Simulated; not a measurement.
# OSr2N, PBE: a self-consistent calculation at fixed positions

Program: an electronic-structure code (development build), plane waves with its own PAW datasets. The cell is a known structure type with other elements put in, at an estimated volume. It was generated, and needn't be a real material.

## Input

Lengths are in Å, energies in eV and positions fractional. Keys for the starting density, mixing and convergence are left out.

```yaml
crystal:
  lattice:
    - [1.768366, 3.062898, 0.0]
    - [-1.768366, 3.062898, 0.0]
    - [-1.768366, 1.020963, 6.794779]
  atoms:
    - { symbol: O, position: [0.0, 0.0, 0.0] }
    - { symbol: Sr, position: [0.2764, 0.4472, 0.8292] }
    - { symbol: Sr, position: [0.7236, 0.5528, 0.1708] }
    - { symbol: "N", position: [0.5, 0.0, 0.5] }
kpoints:
  mp_grid: { grid: [6, 6, 3], shift: [0.0, 0.0, 0.5] }
magnetization:
  spin_polarized: false
scf:
  occupations: { method: fermi_dirac }
  lower_state_search: "off"
hamiltonian:
  pseudopotentials: { kind: paw }
  xc: pbe
basis:
  ecutwfc: 420
```

## Result

- Free energy: -8039.6297 eV per cell, -2009.9074 eV per atom (its zero depends on the PAW datasets)
- Energy extrapolated to zero smearing: -8039.5906 eV per cell
- Valence electrons: 31
- k-points at the start of the run: 34
- Spin: not polarised

Electrons near each atom are the smooth valence density's integral over a sphere (radii in Å: O 0.95, Sr 1.40, N 1.02). The spheres may overlap, only waves up to 11 Å⁻¹ are summed, and the values aren't ionic charges.

| Atom | Electrons |
|---|---|
| O 1 | 5.80 |
| Sr 2 | 8.28 |
| Sr 3 | 8.28 |
| N 4 | 4.34 |

Long-wave Fourier components of the smooth valence density, as its integral over the cell times exp(-iG·r), in electrons:

| h k l | d, Å | Re | Im |
|---|---|---|---|
| 0 0 1 | 6.795 | 8.73 | 0.00 |
| 0 0 2 | 3.397 | 2.98 | 0.00 |
| 0 1 1 | 3.029 | -0.33 | 0.00 |
| 1 0 0 | 3.029 | -0.33 | 0.00 |
| 1 1 0 | 3.029 | -0.33 | 0.00 |
| 1 0 -1 | 2.933 | -0.73 | 0.00 |
| 0 1 0 | 2.933 | -0.73 | 0.00 |
| 1 1 1 | 2.933 | -0.73 | 0.00 |
| 0 1 2 | 2.625 | 13.3 | 0.00 |
| 1 0 1 | 2.625 | 13.3 | 0.00 |
| 1 1 -1 | 2.625 | 13.3 | 0.00 |
| 0 1 -1 | 2.449 | -3.95 | 0.00 |
| 1 0 -2 | 2.449 | -3.95 | 0.00 |
| 1 1 2 | 2.449 | -3.95 | 0.00 |

This state isn't known to be the ground state.
